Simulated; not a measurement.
# Sr2Pd4, a composed functional: a self-consistent calculation at fixed positions

Program: an electronic-structure code (development build), plane waves with its own PAW datasets. The cell matches entry 2310982 of the Crystallography Open Database, at 1.033 times its volume per atom.

## Input

Lengths are in Å, energies in eV and positions fractional. Keys for the starting density, mixing and convergence are left out.

```yaml
crystal:
  lattice:
    - [0.0, 3.95586114, 3.95586114]
    - [3.95586114, 0.0, 3.95586114]
    - [3.95586114, 3.95586114, 0.0]
  atoms:
    - { symbol: Sr, position: [0.0, 0.0, 0.0] }
    - { symbol: Sr, position: [0.25, 0.25, 0.25] }
    - { symbol: Pd, position: [0.625, 0.625, 0.625] }
    - { symbol: Pd, position: [0.125, 0.625, 0.625] }
    - { symbol: Pd, position: [0.625, 0.625, 0.125] }
    - { symbol: Pd, position: [0.625, 0.125, 0.625] }
kpoints:
  mp_grid: { grid: [4, 4, 4], shift: [0.0, 0.0, 0.0] }
magnetization:
  spin_polarized: false
scf:
  occupations: { method: fermi_dirac }
  lower_state_search: "off"
hamiltonian:
  pseudopotentials: { kind: paw }
  xc: { exchange: r2scan, correlation: pbe }
basis:
  ecutwfc: 500
```

## Result

- Free energy: -35054.2427 eV per cell, -5842.3738 eV per atom (its zero depends on the PAW datasets)
- Energy extrapolated to zero smearing: -35054.2015 eV per cell
- Valence electrons: 92
- k-points at the start of the run: 8
- Spin: not polarised

Electrons near each atom are the smooth valence density's integral over a sphere (radii in Å: Sr 1.40, Pd 1.40). The spheres may overlap, only waves up to 11 Å⁻¹ are summed, and the values aren't ionic charges.

| Atom | Electrons |
|---|---|
| Sr 1 | 8.09 |
| Sr 2 | 8.09 |
| Pd 3 | 17.33 |
| Pd 4 | 17.33 |
| Pd 5 | 17.33 |
| Pd 6 | 17.33 |

Long-wave Fourier components of the smooth valence density, as its integral over the cell times exp(-iG·r), in electrons:

| h k l | d, Å | Re | Im |
|---|---|---|---|
| 0 1 0 | 4.568 | -14.3 | 14.3 |
| 1 0 0 | 4.568 | -14.3 | 14.3 |
| 1 1 1 | 4.568 | -14.3 | -14.3 |
| 0 0 1 | 4.568 | -14.3 | 14.3 |
| 0 1 -1 | 2.797 | 8.36 | 0.00 |
| 1 0 -1 | 2.797 | 8.36 | 0.00 |
| 1 2 1 | 2.797 | 8.36 | 0.00 |
| 1 -1 0 | 2.797 | 8.36 | 0.00 |
| 2 1 1 | 2.797 | 8.36 | 0.00 |
| 1 1 2 | 2.797 | 8.36 | 0.00 |
| 1 2 0 | 2.385 | 16.6 | 16.6 |
| 1 -1 1 | 2.385 | 16.6 | -16.6 |
| 1 -1 -1 | 2.385 | 16.6 | 16.6 |
| 2 1 0 | 2.385 | 16.6 | 16.6 |

This state isn't known to be the ground state.
